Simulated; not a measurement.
# Sr2F8Cu2, a composed functional +U: a self-consistent calculation at fixed positions

Program: an electronic-structure code (development build), plane waves with its own PAW datasets. The cell matches entry 1534089 of the Crystallography Open Database, at 0.991 times its volume per atom.

## Input

Lengths are in Å, energies in eV and positions fractional. Keys for the starting density, mixing and convergence are left out.

```yaml
crystal:
  lattice:
    - [-2.81273464, 2.81273464, 5.31942301]
    - [2.81273464, -2.81273464, 5.31942301]
    - [2.81273464, 2.81273464, -5.31942301]
  atoms:
    - { symbol: Sr, position: [0.25, 0.25, 0.0] }
    - { symbol: Sr, position: [0.75, 0.75, 0.0] }
    - { symbol: F, position: [0.7878, 0.2878, 0.8296] }
    - { symbol: F, position: [0.2878, 0.4582, 0.5] }
    - { symbol: F, position: [0.4582, 0.9582, 0.1704] }
    - { symbol: F, position: [0.9582, 0.7878, 0.5] }
    - { symbol: F, position: [0.7122, 0.5418, 0.5] }
    - { symbol: F, position: [0.2122, 0.7122, 0.1704] }
    - { symbol: F, position: [0.0418, 0.2122, 0.5] }
    - { symbol: F, position: [0.5418, 0.0418, 0.8296] }
    - { symbol: Cu, position: [0.5, 0.0, 0.5], spin: 1.0 }
    - { symbol: Cu, position: [0.0, 0.5, 0.5], spin: 1.0 }
kpoints:
  mp_grid: { grid: [4, 4, 5], shift: [0.0, 0.0, 0.5] }
magnetization:
  spin_polarized: true
scf:
  occupations: { method: fermi_dirac }
  lower_state_search: "off"
hamiltonian:
  pseudopotentials: { kind: paw }
  xc:
    exchange: { pbe: { weight: 1.0, kappa: 1.163, mu: 0.1485 } }
    correlation: { pbesol: 1.0 }
  hubbard:
    projectors: all-electron-ortho-atomic
    sites: [{ species: Cu, l: d, u_eff: 3.67 }]
basis:
  ecutwfc: 420
```

## Result

- Free energy: -26662.2906 eV per cell, -2221.8576 eV per atom (its zero depends on the PAW datasets)
- Energy extrapolated to zero smearing: -26662.2906 eV per cell
- Valence electrons: 114
- k-points at the start of the run: 27
- Spin: collinear
- Total spin moment of the cell: about 2.0 μB

Electrons near each atom are the smooth valence density's integral over a sphere (radii in Å: Sr 1.40, F 0.96, Cu 1.40). The spheres may overlap, only waves up to 11 Å⁻¹ are summed, and the values aren't ionic charges. The spin moments are the program's own, from other spheres that don't overlap.

| Atom | Electrons | Spin moment, μB |
|---|---|---|
| Sr 1 | 8.05 | 0.00 |
| Sr 2 | 8.05 | 0.00 |
| F 3 | 6.73 | 0.06 |
| F 4 | 6.73 | 0.06 |
| F 5 | 6.73 | 0.06 |
| F 6 | 6.73 | 0.06 |
| F 7 | 6.73 | 0.06 |
| F 8 | 6.73 | 0.06 |
| F 9 | 6.73 | 0.06 |
| F 10 | 6.73 | 0.06 |
| Cu 11 | 19.35 | 0.73 |
| Cu 12 | 19.35 | 0.73 |

Long-wave Fourier components of the smooth valence density, as its integral over the cell times exp(-iG·r), in electrons:

| h k l | d, Å | Re | Im |
|---|---|---|---|
| 1 1 -1 | 5.319 | 20.6 | 0.00 |
| 0 0 1 | 3.978 | -32.5 | 0.00 |
| 1 -1 0 | 3.978 | -32.5 | 0.00 |
| 0 2 -1 | 3.186 | -39.8 | 0.00 |
| 1 1 0 | 3.186 | -39.8 | 0.00 |
| 1 1 -2 | 3.186 | -39.8 | 0.00 |
| 2 0 -1 | 3.186 | -39.8 | 0.00 |
| 1 -1 1 | 2.813 | 16.1 | 0.00 |
| 1 -1 -1 | 2.813 | 16.1 | 0.00 |
| 2 2 -2 | 2.660 | -5.75 | 0.00 |
| 0 2 0 | 2.486 | 18.4 | 0.00 |
| 0 2 -2 | 2.486 | 18.4 | 0.00 |
| 2 0 0 | 2.486 | 18.4 | 0.00 |
| 2 0 -2 | 2.486 | 18.4 | 0.00 |

This state isn't known to be the ground state.
